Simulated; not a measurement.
# Ir3, PBE: a self-consistent calculation at fixed positions

Program: an electronic-structure code (development build), plane waves with its own PAW datasets. The cell is a crystal's, with a point defect. It was generated, and needn't be a real material.

## Input

Lengths are in Å, energies in eV and positions fractional. Keys for the starting density, mixing and convergence are left out.

```yaml
crystal:
  lattice:
    - [4.093844, -0.096149, 0.044084]
    - [-0.096149, 4.254358, -0.022196]
    - [0.044084, -0.022196, 4.052039]
  atoms:
    - { symbol: Ir, position: [0.034461, 0.485008, 0.514524] }
    - { symbol: Ir, position: [0.479516, 0.044453, 0.49768] }
    - { symbol: Ir, position: [0.52883, 0.527204, 0.98709] }
kpoints:
  mp_grid: { grid: [5, 4, 5], shift: [0.0, 0.5, 0.0] }
magnetization:
  spin_polarized: false
scf:
  occupations: { method: cold, width: 0.2144 }
  lower_state_search: "off"
hamiltonian:
  pseudopotentials: { kind: paw }
  xc: pbe
basis:
  ecutwfc: 420
```

## Result

- Free energy: -35800.9793 eV per cell, -11933.6598 eV per atom (its zero depends on the PAW datasets)
- Energy extrapolated to zero smearing: -35800.9734 eV per cell
- Valence electrons: 51
- k-points at the start of the run: 50
- Spin: not polarised

Electrons near each atom are the smooth valence density's integral over a sphere (radii in Å: Ir 1.40). The spheres may overlap, only waves up to 11 Å⁻¹ are summed, and the values aren't ionic charges.

| Atom | Electrons |
|---|---|
| Ir 1 | 15.54 |
| Ir 2 | 15.50 |
| Ir 3 | 15.50 |

Long-wave Fourier components of the smooth valence density, as its integral over the cell times exp(-iG·r), in electrons:

| h k l | d, Å | Re | Im |
|---|---|---|---|
| 0 1 0 | 4.251 | -12.9 | -2.59 |
| 1 0 0 | 4.090 | -12.4 | -2.06 |
| 0 0 1 | 4.051 | -12.3 | 1.97 |
| 1 -1 0 | 3.017 | -8.57 | -1.01 |
| 0 1 -1 | 2.947 | -9.06 | 7.05 |
| 0 1 1 | 2.918 | -9.15 | 3.40 |
| 1 0 1 | 2.909 | -9.09 | 5.22 |
| 1 1 0 | 2.882 | -9.79 | -0.65 |
| 1 0 -1 | 2.848 | -8.94 | 4.69 |
| 1 -1 1 | 2.447 | 22.0 | 0.70 |
| 1 -1 -1 | 2.394 | 21.9 | 0.56 |
| 1 1 1 | 2.357 | 21.7 | -4.53 |
| 1 1 -1 | 2.339 | 21.1 | -4.46 |
| 0 2 0 | 2.125 | 17.5 | -4.33 |

This state isn't known to be the ground state.
